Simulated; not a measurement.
# Bi2S4Al2, r2SCAN: a self-consistent calculation at fixed positions

Program: an electronic-structure code (development build), plane waves with its own PAW datasets. The cell is a known structure type with other elements put in, at an estimated volume. It was generated, and needn't be a real material.

## Input

Lengths are in Å, energies in eV and positions fractional. Keys for the starting density, mixing and convergence are left out.

```yaml
crystal:
  lattice:
    - [0.0, 0.0, 6.139216]
    - [3.946084, -3.946084, 3.069608]
    - [3.946084, 3.946084, -3.069608]
  atoms:
    - { symbol: Bi, position: [0.25, 0.0, 0.0] }
    - { symbol: Bi, position: [0.75, 0.0, 0.0] }
    - { symbol: S, position: [0.6667, 0.5, 0.8334] }
    - { symbol: S, position: [0.1667, 0.1666, 0.5] }
    - { symbol: S, position: [0.3333, 0.5, 0.1666] }
    - { symbol: S, position: [0.8333, 0.8334, 0.5] }
    - { symbol: Al, position: [0.75, 0.5, 0.5] }
    - { symbol: Al, position: [0.25, 0.5, 0.5] }
kpoints:
  mp_grid: { grid: [4, 3, 3], shift: [0.0, 0.0, 0.0] }
magnetization:
  spin_polarized: false
scf:
  occupations: { method: fermi_dirac, width: 0.0932 }
  lower_state_search: "off"
hamiltonian:
  pseudopotentials: { kind: paw }
  xc: r2scan
basis:
  ecutwfc: 500
```

## Result

- Free energy: -29529.6645 eV per cell, -3691.2081 eV per atom (its zero depends on the PAW datasets)
- Energy extrapolated to zero smearing: -29529.5915 eV per cell
- Valence electrons: 60
- k-points at the start of the run: 14
- Spin: not polarised

Electrons near each atom are the smooth valence density's integral over a sphere (radii in Å: Bi 1.40, S 1.32, Al 1.40). The spheres may overlap, only waves up to 11 Å⁻¹ are summed, and the values aren't ionic charges.

| Atom | Electrons |
|---|---|
| Bi 1 | 12.68 |
| Bi 2 | 12.68 |
| S 3 | 5.28 |
| S 4 | 5.28 |
| S 5 | 5.28 |
| S 6 | 5.28 |
| Al 7 | 2.04 |
| Al 8 | 2.04 |

Long-wave Fourier components of the smooth valence density, as its integral over the cell times exp(-iG·r), in electrons:

| h k l | d, Å | Re | Im |
|---|---|---|---|
| 0 0 1 | 5.581 | 15.9 | 0.00 |
| 0 1 0 | 5.581 | 15.9 | 0.00 |
| 0 1 1 | 3.946 | 14.6 | 0.00 |
| 0 1 -1 | 3.946 | 14.6 | 0.00 |
| 2 1 -1 | 3.070 | -5.74 | 0.00 |
| 1 0 1 | 3.060 | -8.23 | 0.00 |
| 1 0 -2 | 3.060 | 8.23 | 0.00 |
| 1 1 1 | 3.060 | 8.24 | 0.00 |
| 1 1 -2 | 3.060 | -8.25 | 0.00 |
| 1 2 0 | 3.060 | -8.23 | 0.00 |
| 1 2 -1 | 3.060 | 8.25 | 0.00 |
| 1 -1 0 | 3.060 | 8.23 | 0.00 |
| 1 -1 -1 | 3.060 | -8.24 | 0.00 |
| 0 0 2 | 2.790 | 17.2 | 0.00 |

This state isn't known to be the ground state.
